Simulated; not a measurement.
# B2Re, PBE: a self-consistent calculation at fixed positions

Program: an electronic-structure code (development build), plane waves with its own PAW datasets. The cell is a known structure type with other elements put in, then strained and with its atoms displaced. It was generated, and needn't be a real material.

## Input

Lengths are in Å, energies in eV and positions fractional. Keys for the starting density, mixing and convergence are left out.

```yaml
crystal:
  lattice:
    - [0.000498, 2.65395, 0.00562]
    - [2.621813, 0.000495, 0.006532]
    - [1.30314, 1.320361, -3.213692]
  atoms:
    - { symbol: B, position: [0.406386, 0.31068, 0.330198] }
    - { symbol: B, position: [0.656736, 0.602508, 0.714599] }
    - { symbol: Re, position: [0.888602, 0.958978, 0.059391] }
kpoints:
  mp_grid: { grid: [7, 7, 6], shift: [0.5, 0.0, 0.0] }
magnetization:
  spin_polarized: false
scf:
  occupations: { method: fermi_dirac }
  lower_state_search: "off"
hamiltonian:
  pseudopotentials: { kind: paw }
  xc: pbe
basis:
  ecutwfc: 420
```

## Result

- Free energy: -11175.0520 eV per cell, -3725.0173 eV per atom (its zero depends on the PAW datasets)
- Energy extrapolated to zero smearing: -11175.0212 eV per cell
- Valence electrons: 21
- k-points at the start of the run: 148
- Spin: not polarised

Electrons near each atom are the smooth valence density's integral over a sphere (radii in Å: B 1.15, Re 1.40). The spheres may overlap, only waves up to 11 Å⁻¹ are summed, and the values aren't ionic charges.

| Atom | Electrons |
|---|---|
| B 1 | 4.20 |
| B 2 | 3.65 |
| Re 3 | 15.58 |

Long-wave Fourier components of the smooth valence density, as its integral over the cell times exp(-iG·r), in electrons:

| h k l | d, Å | Re | Im |
|---|---|---|---|
| 0 0 1 | 3.220 | 7.23 | -3.17 |
| 1 0 0 | 2.457 | 3.56 | 4.61 |
| 1 0 1 | 2.450 | 5.40 | 2.48 |
| 0 1 0 | 2.433 | 5.07 | 1.30 |
| 0 1 1 | 2.424 | 5.34 | -0.89 |
| 1 1 1 | 1.865 | 4.11 | 2.08 |
| 1 -1 0 | 1.865 | 4.26 | 1.25 |
| 1 0 -1 | 1.672 | 1.84 | 2.52 |
| 1 0 2 | 1.665 | 3.39 | -0.40 |
| 0 1 -1 | 1.665 | 2.77 | 1.86 |
| 0 1 2 | 1.657 | 3.00 | -1.30 |
| 1 1 0 | 1.619 | 1.66 | 2.29 |
| 1 -1 1 | 1.614 | 2.65 | 0.20 |
| 1 -1 -1 | 1.613 | 1.90 | 1.99 |

This state isn't known to be the ground state.
